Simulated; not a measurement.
# N2Al6C2, r2SCAN: a self-consistent calculation at fixed positions

Program: an electronic-structure code (development build), plane waves with its own PAW datasets. The cell is a crystal's, with a point defect. It was generated, and needn't be a real material.

## Input

Lengths are in Å, energies in eV and positions fractional. Keys for the starting density, mixing and convergence are left out.

```yaml
crystal:
  lattice:
    - [1.683541, 2.812082, -0.021787]
    - [-1.694575, 2.818452, -0.00904]
    - [-0.04869, -1.94996, 13.411865]
  atoms:
    - { symbol: "N", position: [0.290213, 0.308737, 0.79547] }
    - { symbol: Al, position: [0.87742, 0.975207, 0.731372] }
    - { symbol: "N", position: [0.737923, 0.751779, 0.22669] }
    - { symbol: Al, position: [0.301324, 0.293674, 0.931739] }
    - { symbol: Al, position: [0.776443, 0.802057, 0.413905] }
    - { symbol: Al, position: [0.05555, 0.047138, 0.248748] }
    - { symbol: C, position: [0.954606, 0.043264, 0.008025] }
    - { symbol: Al, position: [0.170856, 0.262714, 0.56279] }
    - { symbol: C, position: [0.125332, 0.089967, 0.401518] }
    - { symbol: Al, position: [0.682571, 0.681561, 0.080678] }
kpoints:
  mp_grid: { grid: [6, 6, 2], shift: [0.0, 0.0, 0.5] }
magnetization:
  spin_polarized: false
scf:
  occupations: { method: fermi_dirac }
  lower_state_search: "off"
hamiltonian:
  pseudopotentials: { kind: paw }
  xc: r2scan
basis:
  ecutwfc: 500
```

## Result

- Free energy: -4518.4289 eV per cell, -451.8429 eV per atom (its zero depends on the PAW datasets)
- Energy extrapolated to zero smearing: -4518.3878 eV per cell
- Valence electrons: 36
- k-points at the start of the run: 36
- Spin: not polarised

Electrons near each atom are the smooth valence density's integral over a sphere (radii in Å: N 1.02, Al 1.40, C 1.06). The spheres may overlap, only waves up to 11 Å⁻¹ are summed, and the values aren't ionic charges.

| Atom | Electrons |
|---|---|
| N 1 | 4.96 |
| Al 2 | 2.18 |
| N 3 | 5.14 |
| Al 4 | 2.74 |
| Al 5 | 3.12 |
| Al 6 | 3.23 |
| C 7 | 3.92 |
| Al 8 | 2.03 |
| C 9 | 4.16 |
| Al 10 | 2.68 |

Long-wave Fourier components of the smooth valence density, as its integral over the cell times exp(-iG·r), in electrons:

| h k l | d, Å | Re | Im |
|---|---|---|---|
| 0 0 1 | 13.401 | 2.46 | -3.15 |
| 0 0 2 | 6.700 | -2.67 | 3.96 |
| 0 0 3 | 4.467 | -0.36 | -2.68 |
| 0 0 4 | 3.350 | 5.52 | -0.01 |
| 0 1 0 | 2.894 | 3.83 | -1.79 |
| 1 0 0 | 2.882 | 3.50 | -0.74 |
| 0 1 -1 | 2.872 | -6.28 | 2.58 |
| 1 0 -1 | 2.867 | -5.76 | 3.37 |
| 1 1 -1 | 2.810 | 4.61 | 2.08 |
| 0 1 1 | 2.788 | 5.85 | -2.62 |
| 1 1 0 | 2.784 | -3.80 | -0.49 |
| 1 0 1 | 2.770 | 5.76 | -0.22 |
| 1 0 -2 | 2.732 | -1.25 | -1.37 |
| 0 1 -2 | 2.728 | -0.65 | -2.71 |

This state isn't known to be the ground state.
